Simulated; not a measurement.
# PtO2Ca2Br2, r2SCAN: a self-consistent calculation at fixed positions

Program: an electronic-structure code (development build), plane waves with its own PAW datasets. The cell is a known structure type with other elements put in, at an estimated volume. It was generated, and needn't be a real material.

## Input

Lengths are in Å, energies in eV and positions fractional. Keys for the starting density, mixing and convergence are left out.

```yaml
crystal:
  lattice:
    - [0.0, 3.865449, 0.0]
    - [3.865449, 0.0, 0.0]
    - [1.932724, 1.932724, -8.610723]
  atoms:
    - { symbol: Pt, position: [0.0, 0.0, 0.0] }
    - { symbol: O, position: [0.5, 0.0, 0.0] }
    - { symbol: O, position: [0.0, 0.5, 0.0] }
    - { symbol: Ca, position: [0.4097, 0.4097, 0.1806] }
    - { symbol: Ca, position: [0.5903, 0.5903, 0.8194] }
    - { symbol: Br, position: [0.1707, 0.1707, 0.6586] }
    - { symbol: Br, position: [0.8293, 0.8293, 0.3414] }
kpoints:
  mp_grid: { grid: [5, 5, 2], shift: [0.0, 0.0, 0.5] }
magnetization:
  spin_polarized: false
scf:
  occupations: { method: fermi_dirac }
  lower_state_search: "off"
hamiltonian:
  pseudopotentials: { kind: paw }
  xc: r2scan
basis:
  ecutwfc: 500
```

## Result

- Free energy: -22910.2669 eV per cell, -3272.8953 eV per atom (its zero depends on the PAW datasets)
- Energy extrapolated to zero smearing: -22910.2495 eV per cell
- Valence electrons: 64
- k-points at the start of the run: 15
- Spin: not polarised

Electrons near each atom are the smooth valence density's integral over a sphere (radii in Å: Pt 1.40, O 0.95, Ca 1.40, Br 1.40). The spheres may overlap, only waves up to 11 Å⁻¹ are summed, and the values aren't ionic charges.

| Atom | Electrons |
|---|---|
| Pt 1 | 17.84 |
| O 2 | 5.88 |
| O 3 | 5.88 |
| Ca 4 | 8.46 |
| Ca 5 | 8.46 |
| Br 6 | 6.17 |
| Br 7 | 6.17 |

Long-wave Fourier components of the smooth valence density, as its integral over the cell times exp(-iG·r), in electrons:

| h k l | d, Å | Re | Im |
|---|---|---|---|
| 0 0 1 | 8.611 | 29.2 | 0.00 |
| 0 0 2 | 4.305 | 11.5 | 0.00 |
| 0 1 0 | 3.772 | 5.70 | 0.00 |
| 0 1 1 | 3.772 | 5.70 | 0.00 |
| 1 0 0 | 3.772 | 5.70 | 0.00 |
| 1 0 1 | 3.772 | 5.70 | 0.00 |
| 0 1 2 | 3.206 | 6.41 | 0.00 |
| 1 0 2 | 3.206 | 6.41 | 0.00 |
| 0 1 -1 | 3.206 | 6.41 | 0.00 |
| 1 0 -1 | 3.206 | 6.41 | 0.00 |
| 0 0 3 | 2.870 | 13.6 | 0.00 |
| 1 1 1 | 2.733 | 16.6 | 0.00 |
| 1 -1 0 | 2.733 | 16.6 | 0.00 |
| 1 -1 1 | 2.605 | 3.27 | 0.00 |

This state isn't known to be the ground state.
